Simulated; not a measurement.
# PdH3Eu, a composed functional: a self-consistent calculation at fixed positions

Program: an electronic-structure code (development build), plane waves with its own PAW datasets. The cell is strained, with displaced atoms. It was generated, and needn't be a real material.

## Input

Lengths are in Å, energies in eV and positions fractional. Keys for the starting density, mixing and convergence are left out.

```yaml
crystal:
  lattice:
    - [3.711371, 0.014497, 0.018706]
    - [0.014497, 3.702641, -0.016511]
    - [0.018706, -0.016511, 3.713335]
  atoms:
    - { symbol: Pd, position: [0.008887, 0.995276, 0.954654], spin: 1.0 }
    - { symbol: H, position: [0.539568, 0.990333, 0.024431], spin: 0.0 }
    - { symbol: H, position: [0.02949, 0.457876, 0.98324], spin: 0.0 }
    - { symbol: H, position: [0.96261, 0.941431, 0.501395], spin: 0.0 }
    - { symbol: Eu, position: [0.496172, 0.502634, 0.519579], spin: 7.0 }
kpoints:
  mp_grid: { grid: [3, 3, 3], shift: [0, 0, 0] }
magnetization:
  spin_polarized: true
scf:
  occupations: { method: fermi_dirac }
hamiltonian:
  pseudopotentials: { kind: paw }
  xc: { exchange: pbesol, correlation: pbesol, exx: { coeff: 0.18 } }
basis:
  ecutwfc: 420
```

## Result

The hybrid ran on the mesh above. Its free energy and density were then corrected to a 5×5×5 mesh, by adding the change that a PBEsol run showed between the two meshes.

- Free energy: -15656.6649 eV per cell, -3131.3330 eV per atom (its zero depends on the PAW datasets)
- Valence electrons: 38
- k-points at the start of the run: 14
- Spin: collinear
- Total spin moment of the cell: about 7.0 μB

Electrons near each atom are the smooth valence density's integral over a sphere (radii in Å: Pd 1.40, H 0.66, Eu 1.40). The spheres may overlap, only waves up to 11 Å⁻¹ are summed, and the values aren't ionic charges. The spin moments are the program's own, from other spheres that don't overlap.

| Atom | Electrons | Spin moment, μB |
|---|---|---|
| Pd 1 | 17.72 | -0.05 |
| H 2 | 0.66 | -0.02 |
| H 3 | 0.67 | -0.01 |
| H 4 | 0.68 | -0.02 |
| Eu 5 | 14.89 | 6.48 |

Long-wave Fourier components of the smooth valence density, as its integral over the cell times exp(-iG·r), in electrons:

| h k l | d, Å | Re | Im |
|---|---|---|---|
| 0 0 1 | 3.713 | 2.29 | 5.20 |
| 1 0 0 | 3.711 | 2.75 | -0.80 |
| 0 1 0 | 3.702 | 2.75 | 0.71 |
| 1 0 1 | 2.638 | 18.2 | 1.58 |
| 0 1 -1 | 2.634 | 18.0 | -1.93 |
| 1 1 0 | 2.631 | 18.3 | 0.20 |
| 1 0 -1 | 2.612 | 17.5 | -2.48 |
| 1 -1 0 | 2.611 | 18.3 | -0.15 |
| 0 1 1 | 2.610 | 17.7 | 1.52 |
| 1 -1 1 | 2.149 | -0.08 | 2.64 |
| 1 1 1 | 2.148 | -0.13 | 2.67 |
| 1 1 -1 | 2.146 | -0.26 | -3.61 |
| 1 -1 -1 | 2.122 | -0.39 | -3.59 |
| 0 0 2 | 1.857 | 11.7 | 2.22 |

This state isn't known to be the ground state.
